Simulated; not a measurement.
# ReF5Rb2, a composed functional: a self-consistent calculation at fixed positions

Program: an electronic-structure code (development build), plane waves with its own PAW datasets. The cell is a crystal's, with a point defect. It was generated, and needn't be a real material.

## Input

Lengths are in Å, energies in eV and positions fractional. Keys for the starting density, mixing and convergence are left out.

```yaml
crystal:
  lattice:
    - [2.980467, 5.336853, 0.10339]
    - [-3.092189, 5.401356, 0.078091]
    - [0.019917, 0.082487, 4.664284]
  atoms:
    - { symbol: Re, position: [0.005223, 0.006981, 0.021872] }
    - { symbol: F, position: [0.845025, 0.321469, 0.215509] }
    - { symbol: F, position: [0.847176, 0.833368, 0.234754] }
    - { symbol: F, position: [0.147229, 0.15766, 0.756499] }
    - { symbol: F, position: [0.17351, 0.68494, 0.776959] }
    - { symbol: F, position: [0.698564, 0.150088, 0.803257] }
    - { symbol: Rb, position: [0.325742, 0.334019, 0.29121] }
    - { symbol: Rb, position: [0.659245, 0.662815, 0.692244] }
kpoints:
  mp_grid: { grid: [4, 4, 4], shift: [0.5, 0.0, 0.5] }
magnetization:
  spin_polarized: false
scf:
  occupations: { method: fermi_dirac }
  lower_state_search: "off"
hamiltonian:
  pseudopotentials: { kind: paw }
  xc: { exchange: r2scan, correlation: pbesol }
total_charge: 1
basis:
  ecutwfc: 500
```

## Result

- Free energy: -21528.1219 eV per cell, -2691.0152 eV per atom (its zero depends on the PAW datasets)
- Energy extrapolated to zero smearing: -21528.0068 eV per cell
- Valence electrons: 67
- k-points at the start of the run: 32
- Spin: not polarised

Electrons near each atom are the smooth valence density's integral over a sphere (radii in Å: Re 1.40, F 0.96, Rb 1.40). The spheres may overlap, only waves up to 11 Å⁻¹ are summed, and the values aren't ionic charges.

| Atom | Electrons |
|---|---|
| Re 1 | 13.68 |
| F 2 | 6.75 |
| F 3 | 6.71 |
| F 4 | 6.73 |
| F 5 | 6.70 |
| F 6 | 6.73 |
| Rb 7 | 7.44 |
| Rb 8 | 7.44 |

Long-wave Fourier components of the smooth valence density, as its integral over the cell times exp(-iG·r), in electrons:

| h k l | d, Å | Re | Im |
|---|---|---|---|
| 1 1 0 | 5.366 | 11.4 | 3.43 |
| 0 1 0 | 5.333 | 10.1 | -5.62 |
| 1 0 0 | 5.237 | 17.4 | 5.33 |
| 0 0 1 | 4.662 | 12.5 | 4.62 |
| 1 1 1 | 3.581 | 18.0 | 5.31 |
| 0 1 1 | 3.526 | 6.98 | 0.19 |
| 1 0 1 | 3.526 | 17.6 | -2.16 |
| 0 1 -1 | 3.494 | 15.4 | -4.88 |
| 1 1 -1 | 3.460 | 7.46 | -2.49 |
| 1 0 -1 | 3.440 | 5.42 | 5.33 |
| 1 2 0 | 3.111 | 0.54 | -0.09 |
| 2 1 0 | 3.054 | 11.6 | -0.56 |
| 1 -1 0 | 3.036 | 11.4 | 2.40 |
| 2 2 0 | 2.683 | -9.16 | 3.26 |

This state isn't known to be the ground state.
